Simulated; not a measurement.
# Cu2Al2O4, PBE +U: a self-consistent calculation at fixed positions

Program: an electronic-structure code (development build), plane waves with its own PAW datasets. The cell matches entry 1531583 of the Crystallography Open Database, at 1.022 times its volume per atom.

## Input

Lengths are in Å, energies in eV and positions fractional. Keys for the starting density, mixing and convergence are left out.

```yaml
crystal:
  lattice:
    - [2.83903382, 0.0, 0.0]
    - [-1.41951691, 2.45867983, 0.0]
    - [0.0, 0.0, 11.35281183]
  atoms:
    - { symbol: Cu, position: [0.3333, 0.6667, 0.25] }
    - { symbol: Cu, position: [0.6666, 0.3333, 0.75] }
    - { symbol: Al, position: [0.0, 0.0, 0.0] }
    - { symbol: Al, position: [0.0, 0.0, 0.5] }
    - { symbol: O, position: [0.3333, 0.6667, 0.0843] }
    - { symbol: O, position: [0.6666, 0.3333, 0.5843] }
    - { symbol: O, position: [0.3333, 0.6667, 0.4157] }
    - { symbol: O, position: [0.6667, 0.3334, 0.9157] }
kpoints:
  mp_grid: { grid: [7, 7, 2], shift: [0.0, 0.0, 0.0] }
magnetization:
  spin_polarized: false
scf:
  occupations: { method: fermi_dirac, width: 0.0133 }
hamiltonian:
  pseudopotentials: { kind: paw }
  xc: pbe
  hubbard:
    projectors: all-electron-ortho-atomic
    sites: [{ species: Cu, l: d, u_eff: 5.52 }]
basis:
  ecutwfc: 420
```

## Result

- Free energy: -16600.1785 eV per cell, -2075.0223 eV per atom (its zero depends on the PAW datasets)
- Energy extrapolated to zero smearing: -16600.1785 eV per cell
- Valence electrons: 68
- k-points at the start of the run: 50
- Spin: not polarised

Electrons near each atom are the smooth valence density's integral over a sphere (radii in Å: Cu 1.40, Al 1.40, O 0.95). The spheres may overlap, only waves up to 11 Å⁻¹ are summed, and the values aren't ionic charges.

| Atom | Electrons |
|---|---|
| Cu 1 | 18.87 |
| Cu 2 | 18.87 |
| Al 3 | 4.03 |
| Al 4 | 4.03 |
| O 5 | 5.87 |
| O 6 | 5.86 |
| O 7 | 5.86 |
| O 8 | 5.87 |

Eigenvalues of the Hubbard occupation matrices (for one spin):

- Cu 1 3d: 0.90 0.99 0.99 1.00 1.00
- Cu 2 3d: 0.90 0.99 0.99 1.00 1.00

Long-wave Fourier components of the smooth valence density, as its integral over the cell times exp(-iG·r), in electrons:

| h k l | d, Å | Re | Im |
|---|---|---|---|
| 0 0 2 | 5.676 | -20.3 | 0.00 |
| 0 0 4 | 2.838 | 20.2 | 0.00 |
| 0 1 0 | 2.459 | -20.6 | 0.00 |
| 1 0 0 | 2.459 | -20.7 | -0.01 |
| 1 -1 0 | 2.459 | -20.7 | -0.01 |
| 0 1 1 | 2.403 | 29.1 | 0.00 |
| 0 1 -1 | 2.403 | -29.1 | 0.00 |
| 1 0 1 | 2.403 | -29.1 | -0.01 |
| 1 0 -1 | 2.403 | 29.1 | 0.01 |
| 1 -1 1 | 2.403 | 29.1 | 0.01 |
| 1 -1 -1 | 2.403 | -29.1 | -0.01 |
| 0 1 2 | 2.256 | 9.02 | 0.00 |
| 0 1 -2 | 2.256 | 9.02 | 0.00 |
| 1 0 2 | 2.256 | 9.03 | 0.01 |

This state isn't known to be the ground state.
